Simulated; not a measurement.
# P2Na2, Hartree-Fock: a self-consistent calculation at fixed positions

Program: an electronic-structure code (development build), plane waves with its own PAW datasets. The cell is a known structure type with other elements put in, then strained and with its atoms displaced. It was generated, and needn't be a real material.

## Input

Lengths are in Å, energies in eV and positions fractional. Keys for the starting density, mixing and convergence are left out.

```yaml
crystal:
  lattice:
    - [-0.012703, 3.522185, 3.538999]
    - [3.52266, 0.036274, 3.490022]
    - [3.557298, 3.507846, 0.001636]
  atoms:
    - { symbol: P, position: [0.499157, 0.4781, 0.515447] }
    - { symbol: P, position: [0.766524, 0.764697, 0.725834] }
    - { symbol: Na, position: [0.012406, 0.007091, 0.981103] }
    - { symbol: Na, position: [0.267683, 0.22428, 0.238944] }
kpoints:
  mp_grid: { grid: [3, 3, 3], shift: [0, 0, 0] }
magnetization:
  spin_polarized: false
scf:
  occupations: { method: fermi_dirac }
hamiltonian:
  pseudopotentials: { kind: paw }
  xc: hf
basis:
  ecutwfc: 420
```

## Result

The hybrid ran on the mesh above. Its free energy and density were then corrected to a 5×5×5 mesh, by adding the change that a PBE run showed between the two meshes.

- Free energy: -4435.9837 eV per cell, -1108.9959 eV per atom (its zero depends on the PAW datasets)
- Valence electrons: 28
- k-points at the start of the run: 14
- Spin: not polarised

Electrons near each atom are the smooth valence density's integral over a sphere (radii in Å: P 1.39, Na 1.40). The spheres may overlap, only waves up to 11 Å⁻¹ are summed, and the values aren't ionic charges.

| Atom | Electrons |
|---|---|
| P 1 | 4.00 |
| P 2 | 4.03 |
| Na 3 | 8.25 |
| Na 4 | 8.25 |

Long-wave Fourier components of the smooth valence density, as its integral over the cell times exp(-iG·r), in electrons:

| h k l | d, Å | Re | Im |
|---|---|---|---|
| 1 0 0 | 4.092 | 3.92 | -5.00 |
| 1 1 1 | 4.073 | 3.45 | 4.30 |
| 0 0 1 | 4.070 | 4.61 | -3.35 |
| 0 1 0 | 4.017 | 5.96 | -5.09 |
| 0 1 1 | 3.546 | 0.16 | -1.16 |
| 1 1 0 | 3.513 | -0.06 | -0.29 |
| 1 0 1 | 3.497 | -0.01 | 0.21 |
| 1 0 -1 | 2.513 | 13.8 | -2.41 |
| 1 1 2 | 2.498 | 13.7 | 1.87 |
| 2 1 1 | 2.497 | 14.2 | -0.57 |
| 1 -1 0 | 2.482 | 14.2 | -2.01 |
| 1 2 1 | 2.479 | 13.9 | 1.42 |
| 0 1 -1 | 2.461 | 13.7 | -0.42 |
| 0 1 2 | 2.143 | 3.59 | 6.12 |

This state isn't known to be the ground state.
